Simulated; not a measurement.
# Cd2V4F8, a composed functional: a self-consistent calculation at fixed positions

Program: an electronic-structure code (development build), plane waves with its own PAW datasets. The cell is a slab in vacuum. It was generated, and needn't be a real material.

## Input

Lengths are in Å, energies in eV and positions fractional. Keys for the starting density, mixing and convergence are left out.

```yaml
crystal:
  lattice:
    - [6.289875, 0.0, 0.0]
    - [0.04776, -8.909739, 0.0]
    - [0.0, 0.0, 11.802129]
  atoms:
    - { symbol: Cd, position: [0.369667, 0.417706, 0.221257] }
    - { symbol: Cd, position: [0.891082, 0.671513, 0.21751] }
    - { symbol: V, position: [0.693435, 0.99715, 0.211256], spin: 2.0 }
    - { symbol: V, position: [0.150836, 0.042417, 0.219666], spin: 2.0 }
    - { symbol: V, position: [0.88, 0.284785, 0.057687], spin: 2.0 }
    - { symbol: V, position: [0.365797, 0.772089, 0.068094], spin: 2.0 }
    - { symbol: F, position: [0.210203, 0.791076, 0.216559] }
    - { symbol: F, position: [0.665811, 0.254378, 0.208832] }
    - { symbol: F, position: [0.385764, 0.009705, 0.089249] }
    - { symbol: F, position: [0.938258, 0.043488, 0.088043] }
    - { symbol: F, position: [0.58504, 0.796279, 0.233957] }
    - { symbol: F, position: [0.088369, 0.254876, 0.210615] }
    - { symbol: F, position: [0.880362, 0.491684, 0.075259] }
    - { symbol: F, position: [0.426561, 0.536785, 0.089129] }
kpoints:
  mp_grid: { grid: [3, 2, 1], shift: [0.5, 0.0, 0.0] }
magnetization:
  spin_polarized: true
scf:
  occupations: { method: fermi_dirac }
hamiltonian:
  pseudopotentials: { kind: paw }
  xc: { exchange: slater, correlation: none }
basis:
  ecutwfc: 420
```

## Result

- Free energy: -33423.5528 eV per cell, -2387.3966 eV per atom (its zero depends on the PAW datasets)
- Energy extrapolated to zero smearing: -33423.3117 eV per cell
- Valence electrons: 148
- k-points at the start of the run: 4
- Spin: collinear
- Total spin moment of the cell: about 13.9 μB

Electrons near each atom are the smooth valence density's integral over a sphere (radii in Å: Cd 1.40, V 1.40, F 0.96). The spheres may overlap, only waves up to 11 Å⁻¹ are summed, and the values aren't ionic charges. The spin moments are the program's own, from other spheres that don't overlap.

| Atom | Electrons | Spin moment, μB |
|---|---|---|
| Cd 1 | 18.76 | 0.01 |
| Cd 2 | 18.60 | -0.01 |
| V 3 | 11.94 | 2.10 |
| V 4 | 12.08 | 2.07 |
| V 5 | 12.03 | 1.99 |
| V 6 | 11.86 | 2.23 |
| F 7 | 6.65 | -0.02 |
| F 8 | 6.60 | 0.00 |
| F 9 | 6.63 | 0.00 |
| F 10 | 6.66 | 0.00 |
| F 11 | 6.66 | 0.00 |
| F 12 | 6.66 | 0.00 |
| F 13 | 6.65 | -0.04 |
| F 14 | 6.68 | 0.00 |

Long-wave Fourier components of the smooth valence density, as its integral over the cell times exp(-iG·r), in electrons:

| h k l | d, Å | Re | Im |
|---|---|---|---|
| 0 0 1 | 11.802 | 65.0 | -113 |
| 0 1 0 | 8.910 | 0.65 | 2.96 |
| 0 1 1 | 7.111 | 3.67 | -2.87 |
| 0 1 -1 | 7.111 | -4.59 | 0.30 |
| 1 0 0 | 6.290 | 3.41 | -2.11 |
| 0 0 2 | 5.901 | -48.8 | -72.0 |
| 1 0 1 | 5.551 | -0.12 | -1.88 |
| 1 0 -1 | 5.551 | 4.75 | 1.60 |
| 1 1 0 | 5.151 | 7.44 | -7.32 |
| 1 -1 0 | 5.125 | 0.63 | 8.27 |
| 0 1 2 | 4.920 | -2.63 | -6.53 |
| 0 1 -2 | 4.920 | -2.30 | -3.97 |
| 1 1 1 | 4.721 | 18.2 | -16.2 |
| 1 1 -1 | 4.721 | 6.34 | -18.4 |

This state isn't known to be the ground state.
